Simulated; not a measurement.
# V2O2, r2SCAN +U: a self-consistent calculation at fixed positions

Program: an electronic-structure code (development build), plane waves with its own PAW datasets. The cell is a known structure type with other elements put in, at an estimated volume. It was generated, and needn't be a real material.

## Input

Lengths are in Å, energies in eV and positions fractional. Keys for the starting density, mixing and convergence are left out.

```yaml
crystal:
  lattice:
    - [4.42194832, 2.21097416, 2.21097416]
    - [2.21097416, 4.42194832, 2.21097416]
    - [2.21097416, 2.21097416, 4.42194832]
  atoms:
    - { symbol: V, position: [0.0, 0.0, 0.0], spin: 3.0 }
    - { symbol: V, position: [0.5, 0.5, 0.5], spin: -3.0 }
    - { symbol: O, position: [0.25, 0.25, 0.25] }
    - { symbol: O, position: [0.75, 0.75, 0.75] }
kpoints:
  mp_grid: { grid: [7, 7, 7], shift: [0.0, 0.0, 0.0] }
magnetization:
  spin_polarized: true
scf:
  occupations: { method: fermi_dirac, width: 0.0911 }
hamiltonian:
  pseudopotentials: { kind: paw }
  xc: r2scan
  hubbard:
    projectors: all-electron-ortho-atomic
    sites: [{ species: V, l: d, u_eff: 5.89 }]
basis:
  ecutwfc: 500
```

## Result

- Free energy: -6971.2465 eV per cell, -1742.8116 eV per atom (its zero depends on the PAW datasets)
- Energy extrapolated to zero smearing: -6971.2465 eV per cell
- Valence electrons: 38
- k-points at the start of the run: 44
- Spin: collinear
- Total spin moment of the cell: about 0.0 μB

Electrons near each atom are the smooth valence density's integral over a sphere (radii in Å: V 1.40, O 0.95). The spheres may overlap, only waves up to 11 Å⁻¹ are summed, and the values aren't ionic charges. The spin moments are the program's own, from other spheres that don't overlap.

| Atom | Electrons | Spin moment, μB |
|---|---|---|
| V 1 | 12.10 | 2.37 |
| V 2 | 12.10 | -2.37 |
| O 3 | 5.80 | 0.00 |
| O 4 | 5.80 | 0.00 |

Long-wave Fourier components of the smooth valence density, as its integral over the cell times exp(-iG·r), in electrons:

| h k l | d, Å | Re | Im |
|---|---|---|---|
| 0 1 1 | 2.553 | 6.78 | 0.00 |
| 1 0 1 | 2.553 | 6.78 | 0.00 |
| 1 1 0 | 2.553 | 6.78 | 0.00 |
| 2 2 2 | 2.553 | 6.78 | 0.00 |
| 1 1 2 | 2.211 | 19.9 | 0.00 |
| 1 2 1 | 2.211 | 19.9 | 0.00 |
| 2 1 1 | 2.211 | 19.9 | 0.00 |
| 0 1 -1 | 1.563 | 12.2 | 0.00 |
| 1 0 -1 | 1.563 | 12.2 | 0.00 |
| 1 -1 0 | 1.563 | 12.2 | 0.00 |
| 2 3 3 | 1.563 | 12.2 | 0.00 |
| 3 2 3 | 1.563 | 12.2 | 0.00 |
| 3 3 2 | 1.563 | 12.2 | 0.00 |
| 0 0 2 | 1.333 | 3.28 | 0.00 |

This state isn't known to be the ground state.
